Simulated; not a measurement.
# Pr3Tl, PBE: a self-consistent calculation at fixed positions

Program: an electronic-structure code (development build), plane waves with its own PAW datasets. The cell matches entry 1537799 of the Crystallography Open Database, at 1.016 times its volume per atom.

## Input

Lengths are in Å, energies in eV and positions fractional. Keys for the starting density, mixing and convergence are left out.

```yaml
crystal:
  lattice:
    - [4.95240349, 0.0, 0.0]
    - [0.0, 4.95240349, 0.0]
    - [0.0, 0.0, 4.95240349]
  atoms:
    - { symbol: Pr, position: [0.0, 0.5, 0.5], spin: 2.0 }
    - { symbol: Pr, position: [0.5, 0.0, 0.5], spin: 2.0 }
    - { symbol: Pr, position: [0.5, 0.5, 0.0], spin: 2.0 }
    - { symbol: Tl, position: [0.0, 0.0, 0.0] }
kpoints:
  mp_grid: { grid: [4, 4, 4], shift: [0.5, 0.5, 0.5] }
magnetization:
  spin_polarized: true
scf:
  occupations: { method: fermi_dirac }
hamiltonian:
  pseudopotentials: { kind: paw }
  xc: pbe
basis:
  ecutwfc: 420
```

## Result

- Free energy: -32248.7957 eV per cell, -8062.1989 eV per atom (its zero depends on the PAW datasets)
- Energy extrapolated to zero smearing: -32248.5250 eV per cell
- Valence electrons: 52
- k-points at the start of the run: 32 (the crystal's symmetry wasn't imposed)
- Spin: collinear
- Total spin moment of the cell: about 8.0 μB

Electrons near each atom are the smooth valence density's integral over a sphere (radii in Å: Pr 1.40, Tl 1.40). The spheres may overlap, only waves up to 11 Å⁻¹ are summed, and the values aren't ionic charges. The spin moments are the program's own, from other spheres that don't overlap.

| Atom | Electrons | Spin moment, μB |
|---|---|---|
| Pr 1 | 10.52 | 2.46 |
| Pr 2 | 10.52 | 2.46 |
| Pr 3 | 10.52 | 2.46 |
| Tl 4 | 11.40 | -0.06 |

Long-wave Fourier components of the smooth valence density, as its integral over the cell times exp(-iG·r), in electrons:

| h k l | d, Å | Re | Im |
|---|---|---|---|
| 0 0 1 | 4.952 | 0.92 | 0.00 |
| 0 1 0 | 4.952 | 0.92 | 0.00 |
| 1 0 0 | 4.952 | 0.92 | 0.00 |
| 0 1 1 | 3.502 | 1.33 | 0.00 |
| 0 1 -1 | 3.502 | 1.32 | 0.00 |
| 1 0 1 | 3.502 | 1.32 | 0.00 |
| 1 0 -1 | 3.502 | 1.33 | 0.00 |
| 1 1 0 | 3.502 | 1.33 | 0.00 |
| 1 -1 0 | 3.502 | 1.32 | 0.00 |
| 1 1 1 | 2.859 | 22.1 | 0.00 |
| 1 1 -1 | 2.859 | 22.1 | 0.00 |
| 1 -1 1 | 2.859 | 22.1 | 0.00 |
| 1 -1 -1 | 2.859 | 22.1 | 0.00 |
| 0 0 2 | 2.476 | 17.7 | 0.00 |

This state isn't known to be the ground state. An open f shell has many self-consistent states, and a run often ends in a higher one.
